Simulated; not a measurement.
# O2H2Gd2, BLYP: a self-consistent calculation at fixed positions

Program: an electronic-structure code (development build), plane waves with its own PAW datasets. The cell is a known structure type with other elements put in, at an estimated volume. It was generated, and needn't be a real material.

## Input

Lengths are in Å, energies in eV and positions fractional. Keys for the starting density, mixing and convergence are left out.

```yaml
crystal:
  lattice:
    - [3.55045201, 0.0, 0.0]
    - [0.0, 3.65659394, 0.0]
    - [1.35383137, 0.0, 6.06808895]
  atoms:
    - { symbol: O, position: [0.164, 0.25, 0.236] }
    - { symbol: O, position: [0.836, 0.75, 0.764] }
    - { symbol: H, position: [0.073, 0.25, 0.389] }
    - { symbol: H, position: [0.927, 0.75, 0.611] }
    - { symbol: Gd, position: [0.32, 0.25, 0.821] }
    - { symbol: Gd, position: [0.68, 0.75, 0.179] }
kpoints:
  mp_grid: { grid: [5, 5, 3], shift: [0.0, 0.0, 0.5] }
magnetization:
  spin_polarized: false
scf:
  occupations: { method: fermi_dirac }
  lower_state_search: "off"
hamiltonian:
  pseudopotentials: { kind: paw }
  xc: blyp
basis:
  ecutwfc: 420
```

## Result

- Free energy: -19866.6936 eV per cell, -3311.1156 eV per atom (its zero depends on the PAW datasets)
- Energy extrapolated to zero smearing: -19866.1686 eV per cell
- Valence electrons: 50
- k-points at the start of the run: 24
- Spin: not polarised

Electrons near each atom are the smooth valence density's integral over a sphere (radii in Å: O 0.95, H 0.66, Gd 1.40). The spheres may overlap, only waves up to 11 Å⁻¹ are summed, and the values aren't ionic charges.

| Atom | Electrons |
|---|---|
| O 1 | 5.88 |
| O 2 | 5.88 |
| H 3 | 1.16 |
| H 4 | 1.16 |
| Gd 5 | 16.00 |
| Gd 6 | 16.00 |

Long-wave Fourier components of the smooth valence density, as its integral over the cell times exp(-iG·r), in electrons:

| h k l | d, Å | Re | Im |
|---|---|---|---|
| 0 0 1 | 6.068 | 13.0 | 0.00 |
| 1 0 0 | 3.465 | -4.01 | 0.00 |
| 1 0 1 | 3.338 | 5.73 | 0.00 |
| 0 1 1 | 3.132 | 9.92 | 0.00 |
| 0 1 -1 | 3.132 | -9.92 | 0.00 |
| 0 0 2 | 3.034 | -22.1 | 0.00 |
| 1 0 -1 | 2.761 | -12.4 | 0.00 |
| 1 0 2 | 2.578 | 13.2 | 0.00 |
| 1 1 0 | 2.515 | -23.4 | 0.00 |
| 1 -1 0 | 2.515 | 23.4 | 0.00 |
| 1 1 1 | 2.466 | -18.3 | 0.00 |
| 1 -1 1 | 2.466 | 18.3 | 0.00 |
| 0 1 2 | 2.335 | 12.4 | 0.00 |
| 0 1 -2 | 2.335 | -12.4 | 0.00 |

A later search on this cell and these settings reached a state 9.9 meV per atom lower, so the state above isn't the ground state.
